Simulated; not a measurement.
# Ca4Cd2Sb4, r2SCAN: a self-consistent calculation at fixed positions

Program: an electronic-structure code (development build), plane waves with its own PAW datasets. The cell is a known structure type with other elements put in, then strained and with its atoms displaced. It was generated, and needn't be a real material.

## Input

Lengths are in Å, energies in eV and positions fractional. Keys for the starting density, mixing and convergence are left out.

```yaml
crystal:
  lattice:
    - [4.447393, -0.024174, -0.002095]
    - [2.269919, -8.6088, 0.031597]
    - [0.003467, 0.028249, -7.302293]
  atoms:
    - { symbol: Ca, position: [0.24369, 0.42122, 0.420968] }
    - { symbol: Ca, position: [0.717948, 0.59686, 0.937022] }
    - { symbol: Ca, position: [0.503118, 0.037585, 0.806209] }
    - { symbol: Ca, position: [0.440948, 0.979144, 0.225353] }
    - { symbol: Cd, position: [0.025152, 0.828097, 0.606861] }
    - { symbol: Cd, position: [0.898095, 0.218215, 0.109578] }
    - { symbol: Sb, position: [0.109418, 0.879733, 0.974909] }
    - { symbol: Sb, position: [0.908151, 0.113304, 0.521822] }
    - { symbol: Sb, position: [0.315185, 0.361878, 0.974481] }
    - { symbol: Sb, position: [0.67603, 0.66357, 0.457337] }
kpoints:
  mp_grid: { grid: [4, 2, 3], shift: [0.5, 0.0, 0.0] }
magnetization:
  spin_polarized: false
scf:
  occupations: { method: fermi_dirac }
  lower_state_search: "off"
hamiltonian:
  pseudopotentials: { kind: paw }
  xc: r2scan
basis:
  ecutwfc: 500
```

## Result

- Free energy: -49826.2112 eV per cell, -4982.6211 eV per atom (its zero depends on the PAW datasets)
- Energy extrapolated to zero smearing: -49826.2102 eV per cell
- Valence electrons: 140
- k-points at the start of the run: 12
- Spin: not polarised

Electrons near each atom are the smooth valence density's integral over a sphere (radii in Å: Ca 1.40, Cd 1.40, Sb 1.40). The spheres may overlap, only waves up to 11 Å⁻¹ are summed, and the values aren't ionic charges.

| Atom | Electrons |
|---|---|
| Ca 1 | 8.37 |
| Ca 2 | 8.38 |
| Ca 3 | 8.63 |
| Ca 4 | 8.58 |
| Cd 5 | 18.99 |
| Cd 6 | 18.85 |
| Sb 7 | 13.44 |
| Sb 8 | 13.30 |
| Sb 9 | 13.33 |
| Sb 10 | 13.28 |

Long-wave Fourier components of the smooth valence density, as its integral over the cell times exp(-iG·r), in electrons:

| h k l | d, Å | Re | Im |
|---|---|---|---|
| 0 1 0 | 8.596 | 19.6 | -0.14 |
| 0 0 1 | 7.302 | 4.71 | 1.07 |
| 0 1 -1 | 5.586 | 15.2 | -28.0 |
| 0 1 1 | 5.544 | -18.9 | -15.1 |
| 1 1 0 | 4.317 | 13.8 | -0.17 |
| 0 2 0 | 4.298 | -9.15 | 6.25 |
| 1 0 0 | 4.294 | 22.8 | 3.23 |
| 1 1 -1 | 3.718 | 17.4 | -10.3 |
| 0 2 -1 | 3.716 | 6.37 | 10.9 |
| 1 1 1 | 3.715 | -17.6 | -5.10 |
| 1 0 1 | 3.706 | -3.77 | -6.87 |
| 1 0 -1 | 3.697 | -10.7 | -14.5 |
| 0 2 1 | 3.692 | -6.67 | 17.5 |
| 0 0 2 | 3.651 | 41.9 | -8.35 |

This state isn't known to be the ground state.
